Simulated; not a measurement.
# Cs2Cr2Cl6, PBE: a self-consistent calculation at fixed positions

Program: an electronic-structure code (development build), plane waves with its own PAW datasets. The cell is strained, with displaced atoms. It was generated, and needn't be a real material.

## Input

Lengths are in Å, energies in eV and positions fractional. Keys for the starting density, mixing and convergence are left out.

```yaml
crystal:
  lattice:
    - [3.610579, 6.459812, -0.104384]
    - [-3.758835, 6.545408, -0.057307]
    - [-0.040381, -0.080075, 6.387908]
  atoms:
    - { symbol: Cs, position: [0.334967, 0.332839, 0.751719] }
    - { symbol: Cs, position: [0.669919, 0.669573, 0.246927] }
    - { symbol: Cr, position: [0.009925, 0.99461, 0.004724] }
    - { symbol: Cr, position: [0.005899, 0.998047, 0.50468] }
    - { symbol: Cl, position: [0.155733, 0.683849, 0.272394] }
    - { symbol: Cl, position: [0.315784, 0.848353, 0.778938] }
    - { symbol: Cl, position: [0.16279, 0.159556, 0.281553] }
    - { symbol: Cl, position: [0.845504, 0.306771, 0.784951] }
    - { symbol: Cl, position: [0.687502, 0.161319, 0.27725] }
    - { symbol: Cl, position: [0.833299, 0.849161, 0.769297] }
kpoints:
  mp_grid: { grid: [3, 3, 3], shift: [0.5, 0.5, 0.0] }
magnetization:
  spin_polarized: false
scf:
  occupations: { method: fermi_dirac }
  lower_state_search: "off"
hamiltonian:
  pseudopotentials: { kind: paw }
  xc: pbe
basis:
  ecutwfc: 420
```

## Result

- Free energy: -24584.2732 eV per cell, -2458.4273 eV per atom (its zero depends on the PAW datasets)
- Energy extrapolated to zero smearing: -24584.0002 eV per cell
- Valence electrons: 88
- k-points at the start of the run: 14
- Spin: not polarised

Electrons near each atom are the smooth valence density's integral over a sphere (radii in Å: Cs 1.40, Cr 1.40, Cl 1.28). The spheres may overlap, only waves up to 11 Å⁻¹ are summed, and the values aren't ionic charges.

| Atom | Electrons |
|---|---|
| Cs 1 | 6.67 |
| Cs 2 | 6.67 |
| Cr 3 | 12.92 |
| Cr 4 | 12.90 |
| Cl 5 | 6.19 |
| Cl 6 | 6.20 |
| Cl 7 | 6.18 |
| Cl 8 | 6.20 |
| Cl 9 | 6.19 |
| Cl 10 | 6.18 |

Long-wave Fourier components of the smooth valence density, as its integral over the cell times exp(-iG·r), in electrons:

| h k l | d, Å | Re | Im |
|---|---|---|---|
| 1 1 0 | 6.500 | 26.4 | -0.51 |
| 0 1 0 | 6.475 | 27.4 | 0.09 |
| 0 0 1 | 6.386 | 0.28 | -0.04 |
| 1 0 0 | 6.347 | 26.5 | -1.03 |
| 1 1 -1 | 4.614 | 1.71 | -1.84 |
| 1 0 -1 | 4.556 | -1.42 | 1.37 |
| 0 1 -1 | 4.549 | -1.99 | 0.72 |
| 0 1 1 | 4.544 | 1.38 | 2.24 |
| 1 1 1 | 4.499 | -0.94 | -1.54 |
| 1 0 1 | 4.449 | 1.12 | 0.74 |
| 1 2 0 | 3.774 | 20.8 | -1.10 |
| 2 1 0 | 3.698 | 20.4 | -1.26 |
| 1 -1 0 | 3.684 | 20.5 | -1.13 |
| 1 2 -1 | 3.271 | -0.05 | -0.10 |

This state isn't known to be the ground state.
